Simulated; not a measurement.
# V2F6K2, PBE: a self-consistent calculation at fixed positions

Program: an electronic-structure code (development build), plane waves with its own PAW datasets. The cell is a slab in vacuum. It was generated, and needn't be a real material.

## Input

Lengths are in Å, energies in eV and positions fractional. Keys for the starting density, mixing and convergence are left out.

```yaml
crystal:
  lattice:
    - [4.099908, 0.0, 0.0]
    - [0.045385, 4.081252, 0.0]
    - [0.0, 0.0, 23.23116277]
  atoms:
    - { symbol: V, position: [0.496057, 0.508897, 0.36588784] }
    - { symbol: V, position: [0.495921, 0.496783, 0.54543705] }
    - { symbol: F, position: [0.505365, 0.501731, 0.45431177] }
    - { symbol: F, position: [0.486934, 0.484151, 0.62569968] }
    - { symbol: F, position: [0.009951, 0.488009, 0.36773829] }
    - { symbol: F, position: [0.985406, 0.509706, 0.54500825] }
    - { symbol: F, position: [0.493623, 0.979928, 0.37053328] }
    - { symbol: F, position: [0.517608, 0.000749, 0.54625303] }
    - { symbol: K, position: [0.961639, 0.990491, 0.46094811] }
    - { symbol: K, position: [0.002223, 0.02076, 0.63411216] }
kpoints:
  mp_grid: { grid: [5, 5, 1], shift: [0.5, 0.5, 0.0] }
magnetization:
  spin_polarized: false
scf:
  occupations: { method: gaussian, width: 0.2303 }
hamiltonian:
  pseudopotentials: { kind: paw }
  xc: pbe
efield:
  axis: 3
  dipole_correction: true
basis:
  ecutwfc: 420
```

## Result

- Free energy: -13756.1104 eV per cell, -1375.6110 eV per atom (its zero depends on the PAW datasets)
- Energy extrapolated to zero smearing: -13755.8790 eV per cell
- Valence electrons: 86
- k-points at the start of the run: 13
- Spin: not polarised

Electrons near each atom are the smooth valence density's integral over a sphere (radii in Å: V 1.40, F 0.96, K 1.40). The spheres may overlap, only waves up to 11 Å⁻¹ are summed, and the values aren't ionic charges.

| Atom | Electrons |
|---|---|
| V 1 | 12.28 |
| V 2 | 12.68 |
| F 3 | 6.72 |
| F 4 | 6.73 |
| F 5 | 6.71 |
| F 6 | 6.73 |
| F 7 | 6.72 |
| F 8 | 6.74 |
| K 9 | 7.85 |
| K 10 | 7.81 |

Long-wave Fourier components of the smooth valence density, as its integral over the cell times exp(-iG·r), in electrons:

| h k l | d, Å | Re | Im |
|---|---|---|---|
| 0 0 1 | 23.231 | -69.9 | -4.82 |
| 0 0 2 | 11.616 | 32.0 | 4.37 |
| 0 0 3 | 7.744 | 4.68 | 2.78 |
| 0 0 4 | 5.808 | -20.9 | -12.8 |
| 0 0 5 | 4.646 | 13.6 | 19.4 |
| 1 0 0 | 4.100 | -19.7 | 1.26 |
| 0 1 0 | 4.081 | -19.6 | 0.00 |
| 1 0 1 | 4.037 | 16.2 | 3.25 |
| 1 0 -1 | 4.037 | 16.3 | -6.46 |
| 0 1 1 | 4.020 | 17.7 | 4.86 |
| 0 1 -1 | 4.020 | 14.2 | -5.21 |
| 0 0 6 | 3.872 | 4.61 | -18.6 |
| 1 0 2 | 3.866 | -7.72 | -2.29 |
| 1 0 -2 | 3.866 | -7.72 | 7.04 |

This state isn't known to be the ground state.
